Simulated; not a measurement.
# S4Ta, PBE: a self-consistent calculation at fixed positions

Program: an electronic-structure code (development build), plane waves with its own PAW datasets. The system is an isolated atom, molecule or cluster in a periodic box.

## Input

Lengths are in Å, energies in eV and positions fractional. Keys for the starting density, mixing and convergence are left out.

```yaml
crystal:
  lattice:
    - [13.459355, 0.0, 0.0]
    - [0.0, 13.459355, 0.0]
    - [0.0, 0.0, 13.459355]
  atoms:
    - { symbol: S, position: [0.5, 0.5, 0.5] }
    - { symbol: Ta, position: [0.402950894, 0.402950894, 0.597049106] }
    - { symbol: S, position: [0.305901788, 0.5, 0.694098212] }
    - { symbol: S, position: [0.305901788, 0.305901788, 0.5] }
    - { symbol: S, position: [0.5, 0.305901788, 0.694098212] }
kpoints:
  mp_grid: { grid: [1, 1, 1], shift: [0.0, 0.0, 0.0] }
magnetization:
  spin_polarized: false
scf:
  occupations: { method: gaussian, width: 0.0268 }
  lower_state_search: "off"
hamiltonian:
  pseudopotentials: { kind: paw }
  xc: pbe
basis:
  ecutwfc: 420
```

## Result

- Free energy: -13539.0362 eV per cell, -2707.8072 eV per atom (its zero depends on the PAW datasets)
- Energy extrapolated to zero smearing: -13539.0135 eV per cell
- Valence electrons: 37
- k-points at the start of the run: 1
- Spin: not polarised

Electrons near each atom are the smooth valence density's integral over a sphere (radii in Å: S 1.32, Ta 1.40). The spheres may overlap, only waves up to 11 Å⁻¹ are summed, and the values aren't ionic charges.

| Atom | Electrons |
|---|---|
| S 1 | 5.15 |
| Ta 2 | 11.56 |
| S 3 | 5.15 |
| S 4 | 5.15 |
| S 5 | 5.15 |

Long-wave Fourier components of the smooth valence density, as its integral over the cell times exp(-iG·r), in electrons:

| h k l | d, Å | Re | Im |
|---|---|---|---|
| 0 0 1 | 13.459 | -25.6 | 17.9 |
| 0 1 0 | 13.459 | -25.6 | -17.9 |
| 1 0 0 | 13.459 | -25.6 | -17.9 |
| 0 1 1 | 9.517 | 26.7 | 0.00 |
| 0 1 -1 | 9.517 | 9.19 | 25.1 |
| 1 0 1 | 9.517 | 26.7 | 0.00 |
| 1 0 -1 | 9.517 | 9.19 | 25.1 |
| 1 1 0 | 9.517 | 9.19 | 25.1 |
| 1 -1 0 | 9.517 | 26.7 | 0.00 |
| 1 1 1 | 7.771 | -21.2 | -9.95 |
| 1 1 -1 | 7.771 | 9.74 | -21.3 |
| 1 -1 1 | 7.771 | -21.2 | 9.95 |
| 1 -1 -1 | 7.771 | -21.2 | -9.95 |
| 0 0 2 | 6.730 | 6.18 | -16.9 |

This state isn't known to be the ground state.
